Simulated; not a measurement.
# Au2Rb2Te2, HSE06: a self-consistent calculation at fixed positions

Program: an electronic-structure code (development build), plane waves with its own PAW datasets. The cell is a known structure type with other elements put in, at an estimated volume. It was generated, and needn't be a real material.

## Input

Lengths are in Å, energies in eV and positions fractional. Keys for the starting density, mixing and convergence are left out.

```yaml
crystal:
  lattice:
    - [2.410436, 4.174994, 0.0]
    - [-2.410436, 4.174994, 0.0]
    - [0.0, 0.0, 10.110758]
  atoms:
    - { symbol: Au, position: [0.3333, 0.3334, 0.25] }
    - { symbol: Au, position: [0.6666, 0.6667, 0.75] }
    - { symbol: Rb, position: [0.0, 0.0, 0.0] }
    - { symbol: Rb, position: [0.0, 0.0, 0.5] }
    - { symbol: Te, position: [0.3333, 0.3334, 0.75] }
    - { symbol: Te, position: [0.6666, 0.6667, 0.25] }
kpoints:
  mp_grid: { grid: [3, 3, 1], shift: [0, 0, 0] }
magnetization:
  spin_polarized: false
scf:
  occupations: { method: fermi_dirac }
hamiltonian:
  pseudopotentials: { kind: paw }
  xc: hse06
basis:
  ecutwfc: 420
```

## Result

The hybrid ran on the mesh above. Its free energy and density were then corrected to a 4×4×2 mesh, by adding the change that a PBE run showed between the two meshes.

- Free energy: -46817.0142 eV per cell, -7802.8357 eV per atom (its zero depends on the PAW datasets)
- Valence electrons: 88
- k-points at the start of the run: 4
- Spin: not polarised

Electrons near each atom are the smooth valence density's integral over a sphere (radii in Å: Au 1.40, Rb 1.40, Te 1.40). The spheres may overlap, only waves up to 11 Å⁻¹ are summed, and the values aren't ionic charges.

| Atom | Electrons |
|---|---|
| Au 1 | 17.82 |
| Au 2 | 17.82 |
| Rb 3 | 7.46 |
| Rb 4 | 7.46 |
| Te 5 | 14.13 |
| Te 6 | 14.13 |

Long-wave Fourier components of the smooth valence density, as the integral over the cell of the density times exp(-iG·r), in electrons:

| h k l | d, Å | Re | Im |
|---|---|---|---|
| 0 0 2 | 5.055 | -44.7 | 0.00 |
| 0 1 0 | 4.175 | -15.1 | 0.01 |
| 1 0 0 | 4.175 | -15.1 | -0.01 |
| 1 1 0 | 4.175 | -15.0 | 0.00 |
| 0 1 1 | 3.859 | -4.68 | 0.00 |
| 0 1 -1 | 3.859 | 4.68 | 0.00 |
| 1 0 1 | 3.859 | -4.68 | 0.00 |
| 1 0 -1 | 3.859 | 4.68 | 0.00 |
| 1 1 1 | 3.859 | 4.68 | 0.00 |
| 1 1 -1 | 3.859 | -4.68 | 0.00 |
| 0 1 2 | 3.219 | 31.5 | -0.01 |
| 0 1 -2 | 3.219 | 31.5 | -0.01 |
| 1 0 2 | 3.219 | 31.5 | 0.01 |
| 1 0 -2 | 3.219 | 31.5 | 0.01 |

This state isn't known to be the ground state.
